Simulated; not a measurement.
# S2As2Nd2, r2SCAN +U: a self-consistent calculation at fixed positions

Program: an electronic-structure code (development build), plane waves with its own PAW datasets. The cell is a known structure type with other elements put in, at an estimated volume. It was generated, and needn't be a real material.

## Input

Lengths are in Å, energies in eV and positions fractional. Keys for the starting density, mixing and convergence are left out.

```yaml
crystal:
  lattice:
    - [4.167966, 0.0, 0.0]
    - [0.0, 4.167966, 0.0]
    - [0.0, 0.0, 7.317988]
  symmetry: { detect: false, time_reversal: true }
  atoms:
    - { symbol: S, position: [0.25, 0.25, 0.6486] }
    - { symbol: S, position: [0.75, 0.75, 0.3514] }
    - { symbol: As, position: [0.75, 0.25, 0.0] }
    - { symbol: As, position: [0.25, 0.75, 0.0] }
    - { symbol: Nd, position: [0.25, 0.25, 0.23007], spin: 3.0 }
    - { symbol: Nd, position: [0.75, 0.75, 0.76993], spin: 3.0 }
kpoints:
  mp_grid: { grid: [4, 4, 3], shift: [0.0, 0.0, 0.0] }
magnetization:
  spin_polarized: true
scf:
  occupations: { method: fermi_dirac, width: 0.1147 }
  lower_state_search: standard
hamiltonian:
  pseudopotentials: { kind: paw }
  xc: r2scan
  hubbard:
    projectors: all-electron-ortho-atomic
    sites: [{ species: Nd, l: f, u_eff: 3.55 }]
    double_counting: amf
basis:
  ecutwfc: 500
```

## Result

- Free energy: -26242.6652 eV per cell, -4373.7775 eV per atom (its zero depends on the PAW datasets)
- Energy extrapolated to zero smearing: -26242.6030 eV per cell
- Valence electrons: 70
- k-points at the start of the run: 26
- Spin: collinear
- Total spin moment of the cell: about 5.9 μB

Electrons near each atom are the smooth valence density's integral over a sphere (radii in Å: S 1.32, As 1.40, Nd 1.40). The spheres may overlap, only waves up to 11 Å⁻¹ are summed, and the values aren't ionic charges. The spin moments are the program's own, from other spheres that don't overlap.

| Atom | Electrons | Spin moment, μB |
|---|---|---|
| S 1 | 5.24 | -0.03 |
| S 2 | 5.24 | -0.03 |
| As 3 | 14.37 | -0.01 |
| As 4 | 14.37 | -0.01 |
| Nd 5 | 11.70 | 2.90 |
| Nd 6 | 11.70 | 2.90 |

Long-wave Fourier components of the smooth valence density, as the integral over the cell of the density times exp(-iG·r), in electrons:

| h k l | d, Å | Re | Im |
|---|---|---|---|
| 0 0 1 | 7.318 | 24.4 | 0.00 |
| 0 0 2 | 3.659 | 4.82 | 0.00 |
| 0 1 1 | 3.622 | -10.3 | 0.00 |
| 0 1 -1 | 3.622 | 10.3 | 0.00 |
| 1 0 1 | 3.622 | -10.3 | 0.00 |
| 1 0 -1 | 3.622 | 10.3 | 0.00 |
| 1 1 0 | 2.947 | 2.14 | 0.00 |
| 1 -1 0 | 2.947 | -2.14 | 0.00 |
| 0 1 2 | 2.750 | -7.26 | 0.00 |
| 0 1 -2 | 2.750 | 7.26 | 0.00 |
| 1 0 2 | 2.750 | -7.26 | 0.00 |
| 1 0 -2 | 2.750 | 7.26 | 0.00 |
| 1 1 1 | 2.734 | 20.1 | 0.00 |
| 1 1 -1 | 2.734 | 20.1 | 0.00 |

This state isn't known to be the ground state. An open f shell has many self-consistent states, and a run often ends in a higher one.
